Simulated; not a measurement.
# O7Be4Te, PBE: a self-consistent calculation at fixed positions

Program: an electronic-structure code (development build), plane waves with its own PAW datasets. The cell matches entry 2106455 of the Crystallography Open Database, at 0.981 times its volume per atom.

## Input

Lengths are in Å, energies in eV and positions fractional. Keys for the starting density, mixing and convergence are left out.

```yaml
crystal:
  lattice:
    - [0.0, 3.764078, 3.764078]
    - [3.764078, 0.0, 3.764078]
    - [3.764078, 3.764078, 0.0]
  atoms:
    - { symbol: O, position: [0.75, 0.75, 0.75] }
    - { symbol: O, position: [0.7468, 0.2532, 0.2532] }
    - { symbol: O, position: [0.7468, 0.2532, 0.7468] }
    - { symbol: O, position: [0.2532, 0.7468, 0.7468] }
    - { symbol: O, position: [0.2532, 0.7468, 0.2532] }
    - { symbol: O, position: [0.7468, 0.7468, 0.2532] }
    - { symbol: O, position: [0.2532, 0.2532, 0.7468] }
    - { symbol: Be, position: [0.627, 0.627, 0.627] }
    - { symbol: Be, position: [0.119, 0.627, 0.627] }
    - { symbol: Be, position: [0.627, 0.627, 0.119] }
    - { symbol: Be, position: [0.627, 0.119, 0.627] }
    - { symbol: Te, position: [0.0, 0.0, 0.0] }
kpoints:
  mp_grid: { grid: [4, 4, 4], shift: [0.0, 0.0, 0.0] }
magnetization:
  spin_polarized: false
scf:
  occupations: { method: fermi_dirac }
  lower_state_search: "off"
hamiltonian:
  pseudopotentials: { kind: paw }
  xc: pbe
basis:
  ecutwfc: 420
```

## Result

- Free energy: -11331.2276 eV per cell, -944.2690 eV per atom (its zero depends on the PAW datasets)
- Energy extrapolated to zero smearing: -11331.2276 eV per cell
- Valence electrons: 66
- k-points at the start of the run: 8
- Spin: not polarised

Electrons near each atom are the smooth valence density's integral over a sphere (radii in Å: O 0.95, Be 1.31, Te 1.40). The spheres may overlap, only waves up to 11 Å⁻¹ are summed, and the values aren't ionic charges.

| Atom | Electrons |
|---|---|
| O 1 | 6.00 |
| O 2 | 5.91 |
| O 3 | 5.91 |
| O 4 | 5.91 |
| O 5 | 5.91 |
| O 6 | 5.91 |
| O 7 | 5.91 |
| Be 8 | 4.72 |
| Be 9 | 4.72 |
| Be 10 | 4.72 |
| Be 11 | 4.72 |
| Te 12 | 15.48 |

Long-wave Fourier components of the smooth valence density, as the integral over the cell of the density times exp(-iG·r), in electrons:

| h k l | d, Å | Re | Im |
|---|---|---|---|
| 0 0 1 | 4.346 | 9.65 | 6.70 |
| 0 1 0 | 4.346 | 9.65 | 6.70 |
| 1 0 0 | 4.346 | 9.65 | 6.70 |
| 1 1 1 | 4.346 | 9.65 | -6.70 |
| 0 1 1 | 3.764 | 15.5 | 0.00 |
| 1 0 1 | 3.764 | 15.5 | 0.00 |
| 1 1 0 | 3.764 | 15.5 | 0.00 |
| 0 1 -1 | 2.662 | 4.01 | 0.00 |
| 1 0 -1 | 2.662 | 4.01 | 0.00 |
| 1 1 2 | 2.662 | 4.01 | 0.00 |
| 1 2 1 | 2.662 | 4.01 | 0.00 |
| 1 -1 0 | 2.662 | 4.01 | 0.00 |
| 2 1 1 | 2.662 | 4.01 | 0.00 |
| 0 1 2 | 2.270 | 7.57 | -3.39 |

This state isn't known to be the ground state.
